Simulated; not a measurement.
# MnPt3N2Bi2Ca6, PBE: a self-consistent calculation at fixed positions

Program: an electronic-structure code (development build), plane waves with its own PAW datasets. The cell is a stack of two films. It was generated, and needn't be a real material.

## Input

Lengths are in Å, energies in eV and positions fractional. Keys for the starting density, mixing and convergence are left out.

```yaml
crystal:
  lattice:
    - [4.474678, 0.020051, -0.000235]
    - [-0.020051, -4.44204, -0.004743]
    - [-0.000816, 0.016488, 15.457809]
  atoms:
    - { symbol: Mn, position: [0.730943, 0.280872, 0.05524] }
    - { symbol: Pt, position: [0.709657, 0.782323, 0.140161] }
    - { symbol: Pt, position: [0.187519, 0.240154, 0.148642] }
    - { symbol: Pt, position: [0.209384, 0.798848, 0.060999] }
    - { symbol: "N", position: [0.009929, 0.076005, 0.29561] }
    - { symbol: "N", position: [0.051919, 0.070874, 0.701587] }
    - { symbol: Bi, position: [0.514856, 0.669997, 0.517858] }
    - { symbol: Bi, position: [0.481101, 0.630286, 0.906384] }
    - { symbol: Ca, position: [0.533659, 0.110038, 0.297247] }
    - { symbol: Ca, position: [0.493588, 0.093087, 0.704797] }
    - { symbol: Ca, position: [0.005207, 0.634002, 0.304549] }
    - { symbol: Ca, position: [0.036962, 0.567047, 0.696178] }
    - { symbol: Ca, position: [0.999363, 0.064952, 0.503035] }
    - { symbol: Ca, position: [0.974419, 0.096432, 0.905517] }
kpoints:
  mp_grid: { grid: [4, 4, 2], shift: [0.0, 0.5, 0.5] }
magnetization:
  spin_polarized: false
scf:
  occupations: { method: fermi_dirac }
  lower_state_search: "off"
hamiltonian:
  pseudopotentials: { kind: paw }
  xc: pbe
basis:
  ecutwfc: 420
```

## Result

- Free energy: -77931.0376 eV per cell, -5566.5027 eV per atom (its zero depends on the PAW datasets)
- Energy extrapolated to zero smearing: -77930.8250 eV per cell
- Valence electrons: 169
- k-points at the start of the run: 16
- Spin: not polarised

Electrons near each atom are the smooth valence density's integral over a sphere (radii in Å: Mn 1.40, Pt 1.40, N 1.02, Bi 1.40, Ca 1.40). The spheres may overlap, only waves up to 11 Å⁻¹ are summed, and the values aren't ionic charges.

| Atom | Electrons |
|---|---|
| Mn 1 | 14.36 |
| Pt 2 | 17.03 |
| Pt 3 | 17.01 |
| Pt 4 | 17.17 |
| N 5 | 4.84 |
| N 6 | 4.85 |
| Bi 7 | 13.04 |
| Bi 8 | 12.98 |
| Ca 9 | 8.80 |
| Ca 10 | 8.89 |
| Ca 11 | 8.94 |
| Ca 12 | 8.74 |
| Ca 13 | 8.52 |
| Ca 14 | 8.58 |

Long-wave Fourier components of the smooth valence density, as its integral over the cell times exp(-iG·r), in electrons:

| h k l | d, Å | Re | Im |
|---|---|---|---|
| 0 0 1 | 15.458 | 33.0 | -24.0 |
| 0 0 2 | 7.729 | 8.57 | -35.3 |
| 0 0 3 | 5.153 | -5.09 | -13.5 |
| 1 0 0 | 4.474 | 5.33 | -2.17 |
| 0 1 0 | 4.442 | 13.8 | 7.32 |
| 1 0 -1 | 4.298 | -3.15 | 5.52 |
| 1 0 1 | 4.298 | 3.54 | -6.31 |
| 0 1 -1 | 4.272 | 0.76 | 4.59 |
| 0 1 1 | 4.267 | -1.74 | -7.16 |
| 1 0 -2 | 3.873 | -7.44 | 7.54 |
| 1 0 2 | 3.872 | -12.5 | -0.16 |
| 0 0 4 | 3.864 | -5.00 | -5.57 |
| 0 1 -2 | 3.855 | -4.81 | 16.8 |
| 0 1 2 | 3.848 | -6.85 | 8.26 |

This state isn't known to be the ground state.
